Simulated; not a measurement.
# La2Ru4, a composed functional: a self-consistent calculation at fixed positions

Program: an electronic-structure code (development build), plane waves with its own PAW datasets. The cell is a known structure type with other elements put in, then strained and with its atoms displaced. It was generated, and needn't be a real material.

## Input

Lengths are in Å, energies in eV and positions fractional. Keys for the starting density, mixing and convergence are left out.

```yaml
crystal:
  lattice:
    - [-0.030948, 3.950069, 3.946749]
    - [3.945304, -0.017711, 3.933512]
    - [3.934389, 3.925917, -0.006796]
  atoms:
    - { symbol: La, position: [0.005241, 0.033034, 0.943181] }
    - { symbol: La, position: [0.241603, 0.24501, 0.232282] }
    - { symbol: Ru, position: [0.601536, 0.651756, 0.629338] }
    - { symbol: Ru, position: [0.090687, 0.61436, 0.648896] }
    - { symbol: Ru, position: [0.662843, 0.63421, 0.102973] }
    - { symbol: Ru, position: [0.598267, 0.124288, 0.635487] }
kpoints:
  mp_grid: { grid: [4, 4, 4], shift: [0.0, 0.0, 0.5] }
magnetization:
  spin_polarized: false
scf:
  occupations: { method: fermi_dirac }
  lower_state_search: "off"
hamiltonian:
  pseudopotentials: { kind: paw }
  xc: { exchange: { slater: 0.8, rpbe: 0.2 }, correlation: lyp }
basis:
  ecutwfc: 420
```

## Result

- Free energy: -35078.1901 eV per cell, -5846.3650 eV per atom (its zero depends on the PAW datasets)
- Energy extrapolated to zero smearing: -35078.0415 eV per cell
- Valence electrons: 86
- k-points at the start of the run: 32
- Spin: not polarised

Electrons near each atom are the smooth valence density's integral over a sphere (radii in Å: La 1.40, Ru 1.40). The spheres may overlap, only waves up to 11 Å⁻¹ are summed, and the values aren't ionic charges.

| Atom | Electrons |
|---|---|
| La 1 | 8.35 |
| La 2 | 8.32 |
| Ru 3 | 15.05 |
| Ru 4 | 15.12 |
| Ru 5 | 15.10 |
| Ru 6 | 15.07 |

Long-wave Fourier components of the smooth valence density, as its integral over the cell times exp(-iG·r), in electrons:

| h k l | d, Å | Re | Im |
|---|---|---|---|
| 1 0 0 | 4.586 | -9.31 | 11.9 |
| 0 1 0 | 4.565 | -9.44 | 11.0 |
| 0 0 1 | 4.548 | -7.33 | 17.0 |
| 1 1 1 | 4.538 | -11.1 | -11.4 |
| 0 1 1 | 3.955 | -3.51 | 0.25 |
| 1 0 1 | 3.947 | 2.82 | 0.98 |
| 1 1 0 | 3.943 | -9.18 | -2.04 |
| 1 -1 0 | 2.809 | 6.52 | -0.96 |
| 1 0 -1 | 2.800 | 7.46 | 2.18 |
| 2 1 1 | 2.792 | 6.29 | -3.84 |
| 0 1 -1 | 2.787 | 6.17 | -0.34 |
| 1 2 1 | 2.785 | 6.58 | 1.27 |
| 1 1 2 | 2.779 | 6.30 | 3.65 |
| 1 -1 -1 | 2.394 | 13.6 | 11.7 |

This state isn't known to be the ground state.
